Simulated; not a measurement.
# Cd6Y2Ni2Ga2Se4, r2SCAN: a self-consistent calculation at fixed positions

Program: an electronic-structure code (development build), plane waves with its own PAW datasets. The cell is a stack of two films. It was generated, and needn't be a real material.

## Input

Lengths are in Å, energies in eV and positions fractional. Keys for the starting density, mixing and convergence are left out.

```yaml
crystal:
  lattice:
    - [5.739616, 0.006321, 0.020144]
    - [2.875354, 4.996424, -0.000855]
    - [0.050476, -0.031207, 14.2209]
  atoms:
    - { symbol: Cd, position: [0.369357, 0.875031, 0.030929] }
    - { symbol: Cd, position: [0.681369, 0.163686, 0.301325] }
    - { symbol: Cd, position: [0.073931, 0.490676, 0.165362] }
    - { symbol: Cd, position: [0.449804, 0.793624, 0.432062] }
    - { symbol: "Y", position: [0.368203, 0.847616, 0.236757] }
    - { symbol: "Y", position: [0.748502, 0.17335, 0.493632] }
    - { symbol: Cd, position: [0.746287, 0.210792, 0.116257] }
    - { symbol: Cd, position: [0.091668, 0.450803, 0.369452] }
    - { symbol: Ni, position: [0.515491, 0.794692, 0.66806] }
    - { symbol: Ni, position: [0.04205, 0.756081, 0.663169] }
    - { symbol: Ga, position: [0.232557, 0.276674, 0.889633] }
    - { symbol: Ga, position: [0.74501, 0.275524, 0.896552] }
    - { symbol: Se, position: [0.153774, 0.003687, 0.909848] }
    - { symbol: Se, position: [0.533863, 0.266386, 0.755964] }
    - { symbol: Se, position: [0.845387, 0.619324, 0.893628] }
    - { symbol: Se, position: [0.006278, 0.28664, 0.591796] }
kpoints:
  mp_grid: { grid: [4, 4, 2], shift: [0.0, 0.5, 0.5] }
magnetization:
  spin_polarized: false
scf:
  occupations: { method: fermi_dirac }
  lower_state_search: "off"
hamiltonian:
  pseudopotentials: { kind: paw }
  xc: r2scan
basis:
  ecutwfc: 500
```

## Result

- Free energy: -98502.4757 eV per cell, -6156.4047 eV per atom (its zero depends on the PAW datasets)
- Energy extrapolated to zero smearing: -98502.2927 eV per cell
- Valence electrons: 268
- k-points at the start of the run: 16
- Spin: not polarised

Electrons near each atom are the smooth valence density's integral over a sphere (radii in Å: Cd 1.40, Y 1.40, Ni 1.38, Ga 1.40, Se 1.40). The spheres may overlap, only waves up to 11 Å⁻¹ are summed, and the values aren't ionic charges.

| Atom | Electrons |
|---|---|
| Cd 1 | 19.23 |
| Cd 2 | 18.82 |
| Cd 3 | 18.64 |
| Cd 4 | 18.72 |
| Y 5 | 8.77 |
| Y 6 | 8.96 |
| Cd 7 | 18.66 |
| Cd 8 | 18.60 |
| Ni 9 | 16.91 |
| Ni 10 | 16.94 |
| Ga 11 | 13.28 |
| Ga 12 | 12.56 |
| Se 13 | 16.58 |
| Se 14 | 15.01 |
| Se 15 | 15.36 |
| Se 16 | 15.07 |

Long-wave Fourier components of the smooth valence density, as its integral over the cell times exp(-iG·r), in electrons:

| h k l | d, Å | Re | Im |
|---|---|---|---|
| 0 0 1 | 14.220 | 11.6 | 3.19 |
| 0 0 2 | 7.110 | -4.00 | 10.1 |
| 0 1 0 | 4.993 | 5.15 | -17.7 |
| 1 1 0 | 4.981 | -2.49 | -23.3 |
| 1 0 0 | 4.971 | 5.05 | -0.12 |
| 0 0 3 | 4.740 | 15.7 | 12.0 |
| 0 1 -1 | 4.718 | 20.4 | -22.1 |
| 1 1 1 | 4.707 | 15.3 | -8.05 |
| 1 0 1 | 4.705 | 5.48 | -2.98 |
| 0 1 1 | 4.705 | -4.74 | -8.96 |
| 1 1 -1 | 4.695 | -4.77 | -7.25 |
| 1 0 -1 | 4.681 | 2.21 | -4.26 |
| 0 1 -2 | 4.095 | -3.43 | 13.1 |
| 1 0 2 | 4.090 | 9.52 | -18.2 |

This state isn't known to be the ground state.
